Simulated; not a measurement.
# Tb2H2Ge2Co2, PBE: a self-consistent calculation at fixed positions

Program: an electronic-structure code (development build), plane waves with its own PAW datasets. The cell is a known structure type with other elements put in, at an estimated volume. It was generated, and needn't be a real material.

## Input

Lengths are in Å, energies in eV and positions fractional. Keys for the starting density, mixing and convergence are left out.

```yaml
crystal:
  lattice:
    - [4.023706, 0.0, 0.0]
    - [0.0, 4.023706, 0.0]
    - [0.0, 0.0, 7.703804]
  atoms:
    - { symbol: Tb, position: [0.25, 0.25, 0.6709] }
    - { symbol: Tb, position: [0.75, 0.75, 0.3291] }
    - { symbol: H, position: [0.25, 0.75, 0.5] }
    - { symbol: H, position: [0.75, 0.25, 0.5] }
    - { symbol: Ge, position: [0.25, 0.25, 0.1643] }
    - { symbol: Ge, position: [0.75, 0.75, 0.8357] }
    - { symbol: Co, position: [0.75, 0.25, 0.0] }
    - { symbol: Co, position: [0.25, 0.75, 0.0] }
kpoints:
  mp_grid: { grid: [5, 5, 3], shift: [0.5, 0.5, 0.0] }
magnetization:
  spin_polarized: false
scf:
  occupations: { method: fermi_dirac, width: 0.0125 }
  lower_state_search: "off"
hamiltonian:
  pseudopotentials: { kind: paw }
  xc: pbe
basis:
  ecutwfc: 420
```

## Result

- Free energy: -38755.2830 eV per cell, -4844.4104 eV per atom (its zero depends on the PAW datasets)
- Energy extrapolated to zero smearing: -38755.2561 eV per cell
- Valence electrons: 102
- k-points at the start of the run: 12
- Spin: not polarised

Electrons near each atom are the smooth valence density's integral over a sphere (radii in Å: Tb 1.40, H 0.66, Ge 1.40, Co 1.39). The spheres may overlap, only waves up to 11 Å⁻¹ are summed, and the values aren't ionic charges.

| Atom | Electrons |
|---|---|
| Tb 1 | 16.79 |
| Tb 2 | 16.79 |
| H 3 | 0.65 |
| H 4 | 0.65 |
| Ge 5 | 13.18 |
| Ge 6 | 13.18 |
| Co 7 | 16.75 |
| Co 8 | 16.75 |

Long-wave Fourier components of the smooth valence density, as its integral over the cell times exp(-iG·r), in electrons:

| h k l | d, Å | Re | Im |
|---|---|---|---|
| 0 0 1 | 7.704 | 27.3 | 0.00 |
| 0 0 2 | 3.852 | 4.39 | 0.00 |
| 0 1 1 | 3.567 | 4.81 | 0.00 |
| 0 1 -1 | 3.567 | -4.81 | 0.00 |
| 1 0 1 | 3.567 | 4.81 | 0.00 |
| 1 0 -1 | 3.567 | -4.81 | 0.00 |
| 1 1 0 | 2.845 | -15.1 | 0.00 |
| 1 -1 0 | 2.845 | 15.1 | 0.00 |
| 0 1 2 | 2.783 | -34.6 | 0.00 |
| 0 1 -2 | 2.783 | 34.6 | 0.00 |
| 1 0 2 | 2.783 | -34.6 | 0.00 |
| 1 0 -2 | 2.783 | 34.6 | 0.00 |
| 1 1 1 | 2.669 | 23.1 | 0.00 |
| 1 1 -1 | 2.669 | 23.1 | 0.00 |

A later search on this cell and these settings reached a state 16 meV per atom lower, so the state above isn't the ground state.
